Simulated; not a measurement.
# CaAu2Ge2, PBE: a self-consistent calculation at fixed positions

Program: an electronic-structure code (development build), plane waves with its own PAW datasets. The cell matches entry 7209401 of the Crystallography Open Database, at 0.995 times its volume per atom.

## Input

Lengths are in Å, energies in eV and positions fractional. Keys for the starting density, mixing and convergence are left out.

```yaml
crystal:
  lattice:
    - [0.0, 4.422843, 0.0]
    - [4.422843, 0.0, 0.0]
    - [2.211422, 2.211422, -5.106737]
  atoms:
    - { symbol: Ca, position: [0.0, 0.0, 0.0] }
    - { symbol: Au, position: [0.75, 0.25, 0.5] }
    - { symbol: Au, position: [0.25, 0.75, 0.5] }
    - { symbol: Ge, position: [0.379, 0.379, 0.242] }
    - { symbol: Ge, position: [0.621, 0.621, 0.758] }
kpoints:
  mp_grid: { grid: [5, 5, 4], shift: [0.5, 0.5, 0.5] }
magnetization:
  spin_polarized: false
scf:
  occupations: { method: fermi_dirac }
  lower_state_search: "off"
hamiltonian:
  pseudopotentials: { kind: paw }
  xc: pbe
basis:
  ecutwfc: 420
```

## Result

- Free energy: -36707.6304 eV per cell, -7341.5261 eV per atom (its zero depends on the PAW datasets)
- Energy extrapolated to zero smearing: -36707.6047 eV per cell
- Valence electrons: 76
- k-points at the start of the run: 30
- Spin: not polarised

Electrons near each atom are the smooth valence density's integral over a sphere (radii in Å: Ca 1.40, Au 1.40, Ge 1.40). The spheres may overlap, only waves up to 11 Å⁻¹ are summed, and the values aren't ionic charges.

| Atom | Electrons |
|---|---|
| Ca 1 | 8.38 |
| Au 2 | 17.99 |
| Au 3 | 17.99 |
| Ge 4 | 13.13 |
| Ge 5 | 13.13 |

Long-wave Fourier components of the smooth valence density, as its integral over the cell times exp(-iG·r), in electrons:

| h k l | d, Å | Re | Im |
|---|---|---|---|
| 0 0 1 | 5.107 | -22.8 | 0.00 |
| 0 1 0 | 4.059 | -9.29 | 0.00 |
| 1 0 0 | 4.059 | -9.29 | 0.00 |
| 0 1 1 | 4.059 | -9.29 | 0.00 |
| 1 0 1 | 4.059 | -9.29 | 0.00 |
| 1 1 1 | 3.127 | 1.24 | 0.00 |
| 1 -1 0 | 3.127 | 1.23 | 0.00 |
| 0 1 2 | 2.698 | 16.8 | 0.00 |
| 0 1 -1 | 2.698 | 16.8 | 0.00 |
| 1 0 2 | 2.698 | 16.8 | 0.00 |
| 1 0 -1 | 2.698 | 16.8 | 0.00 |
| 1 1 0 | 2.667 | 26.8 | 0.00 |
| 1 1 2 | 2.667 | 26.8 | 0.00 |
| 1 -1 1 | 2.667 | 26.8 | 0.00 |

This state isn't known to be the ground state.
